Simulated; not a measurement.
# VCa11O12, PBE: a self-consistent calculation at fixed positions

Program: an electronic-structure code (development build), plane waves with its own PAW datasets. The cell is a crystal's, with a point defect. It was generated, and needn't be a real material.

## Input

Lengths are in Å, energies in eV and positions fractional. Keys for the starting density, mixing and convergence are left out.

```yaml
crystal:
  lattice:
    - [0.0, 4.86983132, 4.86983132]
    - [4.86983132, 0.0, 4.86983132]
    - [7.30474698, 7.30474698, 0.0]
  atoms:
    - { symbol: V, position: [0.0, 0.0, 0.0], spin: 3.0 }
    - { symbol: Ca, position: [0.0, 0.0, 0.333333333] }
    - { symbol: Ca, position: [0.0, 0.0, 0.666666667] }
    - { symbol: Ca, position: [0.0, 0.5, 0.0] }
    - { symbol: Ca, position: [0.0, 0.5, 0.333333333] }
    - { symbol: Ca, position: [0.0, 0.5, 0.666666667] }
    - { symbol: Ca, position: [0.5, 0.0, 0.0] }
    - { symbol: Ca, position: [0.5, 0.0, 0.333333333] }
    - { symbol: Ca, position: [0.5, 0.0, 0.666666667] }
    - { symbol: Ca, position: [0.5, 0.5, 0.0] }
    - { symbol: Ca, position: [0.5, 0.5, 0.333333333] }
    - { symbol: Ca, position: [0.5, 0.5, 0.666666667] }
    - { symbol: O, position: [0.25, 0.25, 0.166666667] }
    - { symbol: O, position: [0.25, 0.25, 0.5] }
    - { symbol: O, position: [0.246438345, 0.246438345, 0.83570777] }
    - { symbol: O, position: [0.246438345, 0.753561655, 0.16429223] }
    - { symbol: O, position: [0.25, 0.75, 0.5] }
    - { symbol: O, position: [0.246438345, 0.753561655, 0.83570777] }
    - { symbol: O, position: [0.753561655, 0.246438345, 0.16429223] }
    - { symbol: O, position: [0.75, 0.25, 0.5] }
    - { symbol: O, position: [0.753561655, 0.246438345, 0.83570777] }
    - { symbol: O, position: [0.753561655, 0.753561655, 0.16429223] }
    - { symbol: O, position: [0.75, 0.75, 0.5] }
    - { symbol: O, position: [0.75, 0.75, 0.833333333] }
kpoints:
  mp_grid: { grid: [3, 3, 2], shift: [0.0, 0.0, 0.5] }
magnetization:
  spin_polarized: true
scf:
  occupations: { method: gaussian, width: 0.0372 }
hamiltonian:
  pseudopotentials: { kind: paw }
  xc: pbe
basis:
  ecutwfc: 420
```

## Result

- Free energy: -29744.7407 eV per cell, -1239.3642 eV per atom (its zero depends on the PAW datasets)
- Energy extrapolated to zero smearing: -29744.7407 eV per cell
- Valence electrons: 195
- k-points at the start of the run: 6
- Spin: collinear
- Total spin moment of the cell: about 3.0 μB

Electrons near each atom are the smooth valence density's integral over a sphere (radii in Å: V 1.40, Ca 1.40, O 0.95). The spheres may overlap, only waves up to 11 Å⁻¹ are summed, and the values aren't ionic charges. The spin moments are the program's own, from other spheres that don't overlap.

| Atom | Electrons | Spin moment, μB |
|---|---|---|
| V 1 | 11.70 | 2.34 |
| Ca 2 | 8.60 | 0.00 |
| Ca 3 | 8.60 | 0.00 |
| Ca 4 | 8.60 | 0.01 |
| Ca 5 | 8.60 | 0.00 |
| Ca 6 | 8.60 | 0.00 |
| Ca 7 | 8.60 | 0.01 |
| Ca 8 | 8.60 | 0.00 |
| Ca 9 | 8.60 | 0.00 |
| Ca 10 | 8.60 | 0.01 |
| Ca 11 | 8.58 | 0.00 |
| Ca 12 | 8.58 | 0.00 |
| O 13 | 5.64 | 0.00 |
| O 14 | 5.64 | 0.00 |
| O 15 | 5.62 | 0.00 |
| O 16 | 5.62 | 0.00 |
| O 17 | 5.64 | 0.00 |
| O 18 | 5.62 | 0.00 |
| O 19 | 5.62 | 0.00 |
| O 20 | 5.64 | 0.00 |
| O 21 | 5.62 | 0.00 |
| O 22 | 5.62 | 0.00 |
| O 23 | 5.64 | 0.00 |
| O 24 | 5.64 | 0.00 |

Long-wave Fourier components of the smooth valence density, as its integral over the cell times exp(-iG·r), in electrons:

| h k l | d, Å | Re | Im |
|---|---|---|---|
| 0 0 1 | 8.435 | 3.51 | 0.00 |
| 1 1 1 | 5.964 | 3.63 | 0.00 |
| 0 1 0 | 5.623 | 3.81 | 0.00 |
| 1 0 0 | 5.623 | 3.81 | 0.00 |
| 0 1 1 | 5.623 | 3.28 | 0.00 |
| 1 0 1 | 5.623 | 3.28 | 0.00 |
| 1 1 0 | 4.870 | 2.90 | 0.00 |
| 1 1 2 | 4.870 | 3.74 | 0.00 |
| 0 0 2 | 4.217 | 3.82 | 0.00 |
| 0 1 2 | 4.091 | 2.64 | 0.00 |
| 1 0 2 | 4.091 | 2.64 | 0.00 |
| 0 1 -1 | 4.091 | 3.38 | 0.00 |
| 1 0 -1 | 4.091 | 3.38 | 0.00 |
| 1 1 3 | 3.443 | 2.81 | 0.00 |

This state isn't known to be the ground state.
